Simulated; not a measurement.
# Hg2P2O7Li2, PBE: a self-consistent calculation at fixed positions

Program: an electronic-structure code (development build), plane waves with its own PAW datasets. The cell is a crystal's, with a point defect. It was generated, and needn't be a real material.

## Input

Lengths are in Å, energies in eV and positions fractional. Keys for the starting density, mixing and convergence are left out.

```yaml
crystal:
  lattice:
    - [4.660298, 0.016588, -0.009523]
    - [0.016588, 4.581595, 0.016254]
    - [-0.016688, 0.028483, 7.928218]
  atoms:
    - { symbol: Hg, position: [0.504261, 0.004885, 0.161693] }
    - { symbol: Hg, position: [0.007681, 0.508896, 0.841176] }
    - { symbol: P, position: [0.988409, 0.488785, 0.256793] }
    - { symbol: P, position: [0.505817, 0.997015, 0.735823] }
    - { symbol: O, position: [0.187439, 0.311004, 0.140208] }
    - { symbol: O, position: [0.315316, 0.819335, 0.860974] }
    - { symbol: O, position: [0.81721, 0.678283, 0.138677] }
    - { symbol: O, position: [0.678169, 0.178548, 0.863252] }
    - { symbol: O, position: [0.190073, 0.693943, 0.369507] }
    - { symbol: O, position: [0.695657, 0.807689, 0.633113] }
    - { symbol: O, position: [0.801, 0.304751, 0.368692] }
    - { symbol: Li, position: [0.492288, 0.504962, 0.504427] }
    - { symbol: Li, position: [0.002569, 0.003443, 0.503891] }
kpoints:
  mp_grid: { grid: [4, 4, 3], shift: [0.5, 0.5, 0.5] }
magnetization:
  spin_polarized: false
scf:
  occupations: { method: gaussian, width: 0.0403 }
hamiltonian:
  pseudopotentials: { kind: paw }
  xc: pbe
basis:
  ecutwfc: 420
```

## Result

- Free energy: -33521.8729 eV per cell, -2578.6056 eV per atom (its zero depends on the PAW datasets)
- Energy extrapolated to zero smearing: -33521.8729 eV per cell
- Valence electrons: 98
- k-points at the start of the run: 24
- Spin: not polarised

Electrons near each atom are the smooth valence density's integral over a sphere (radii in Å: Hg 1.40, P 1.39, O 0.95, Li 1.40). The spheres may overlap, only waves up to 11 Å⁻¹ are summed, and the values aren't ionic charges.

| Atom | Electrons |
|---|---|
| Hg 1 | 18.55 |
| Hg 2 | 18.52 |
| P 3 | 9.87 |
| P 4 | 8.60 |
| O 5 | 5.90 |
| O 6 | 5.87 |
| O 7 | 5.94 |
| O 8 | 5.85 |
| O 9 | 5.83 |
| O 10 | 5.95 |
| O 11 | 5.93 |
| Li 12 | 3.22 |
| Li 13 | 3.24 |

Long-wave Fourier components of the smooth valence density, as its integral over the cell times exp(-iG·r), in electrons:

| h k l | d, Å | Re | Im |
|---|---|---|---|
| 0 0 1 | 7.928 | 16.9 | -4.23 |
| 1 0 0 | 4.660 | 1.52 | 4.75 |
| 0 1 0 | 4.581 | -1.38 | 5.11 |
| 1 0 -1 | 4.025 | 1.34 | -13.3 |
| 1 0 1 | 4.010 | -3.38 | 6.62 |
| 0 1 1 | 3.979 | -4.01 | -12.9 |
| 0 0 2 | 3.964 | -18.3 | 4.84 |
| 0 1 -1 | 3.954 | 5.92 | 6.59 |
| 1 1 0 | 3.279 | -27.2 | 2.23 |
| 1 -1 0 | 3.255 | -35.1 | 2.33 |
| 1 1 1 | 3.032 | -21.4 | 3.72 |
| 1 1 -1 | 3.028 | -19.6 | -1.89 |
| 1 0 -2 | 3.026 | -4.62 | -20.9 |
| 1 -1 -1 | 3.020 | -12.5 | -0.27 |

This state isn't known to be the ground state.
